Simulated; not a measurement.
# PbMg2, PBEsol: a self-consistent calculation at fixed positions

Program: an electronic-structure code (development build), plane waves with its own PAW datasets. The cell matches entry 8101623 of the Crystallography Open Database, at 0.989 times its volume per atom.

## Input

Lengths are in Å, energies in eV and positions fractional. Keys for the starting density, mixing and convergence are left out.

```yaml
crystal:
  lattice:
    - [0.0, 3.395025, 3.395025]
    - [3.395025, 0.0, 3.395025]
    - [3.395025, 3.395025, 0.0]
  atoms:
    - { symbol: Pb, position: [0.0, 0.0, 0.0] }
    - { symbol: Mg, position: [0.25, 0.25, 0.25] }
    - { symbol: Mg, position: [0.75, 0.75, 0.75] }
kpoints:
  mp_grid: { grid: [5, 5, 5], shift: [0.0, 0.0, 0.0] }
magnetization:
  spin_polarized: false
scf:
  occupations: { method: fermi_dirac }
  lower_state_search: "off"
hamiltonian:
  pseudopotentials: { kind: paw }
  xc: pbesol
basis:
  ecutwfc: 420
```

## Result

- Free energy: -15579.2136 eV per cell, -5193.0712 eV per atom (its zero depends on the PAW datasets)
- Energy extrapolated to zero smearing: -15579.2021 eV per cell
- Valence electrons: 34
- k-points at the start of the run: 10
- Spin: not polarised

Electrons near each atom are the smooth valence density's integral over a sphere (radii in Å: Pb 1.40, Mg 1.40). The spheres may overlap, only waves up to 11 Å⁻¹ are summed, and the values aren't ionic charges.

| Atom | Electrons |
|---|---|
| Pb 1 | 12.28 |
| Mg 2 | 8.87 |
| Mg 3 | 8.87 |

Long-wave Fourier components of the smooth valence density, as its integral over the cell times exp(-iG·r), in electrons:

| h k l | d, Å | Re | Im |
|---|---|---|---|
| 0 0 1 | 3.920 | 9.55 | 0.00 |
| 0 1 0 | 3.920 | 9.55 | 0.00 |
| 1 0 0 | 3.920 | 9.55 | 0.00 |
| 1 1 1 | 3.920 | 9.55 | 0.00 |
| 0 1 1 | 3.395 | -6.35 | 0.00 |
| 1 0 1 | 3.395 | -6.35 | 0.00 |
| 1 1 0 | 3.395 | -6.35 | 0.00 |
| 0 1 -1 | 2.401 | 18.3 | 0.00 |
| 1 0 -1 | 2.401 | 18.3 | 0.00 |
| 1 1 2 | 2.401 | 18.3 | 0.00 |
| 1 2 1 | 2.401 | 18.3 | 0.00 |
| 1 -1 0 | 2.401 | 18.3 | 0.00 |
| 2 1 1 | 2.401 | 18.3 | 0.00 |
| 0 1 2 | 2.047 | 4.29 | 0.00 |

This state isn't known to be the ground state.
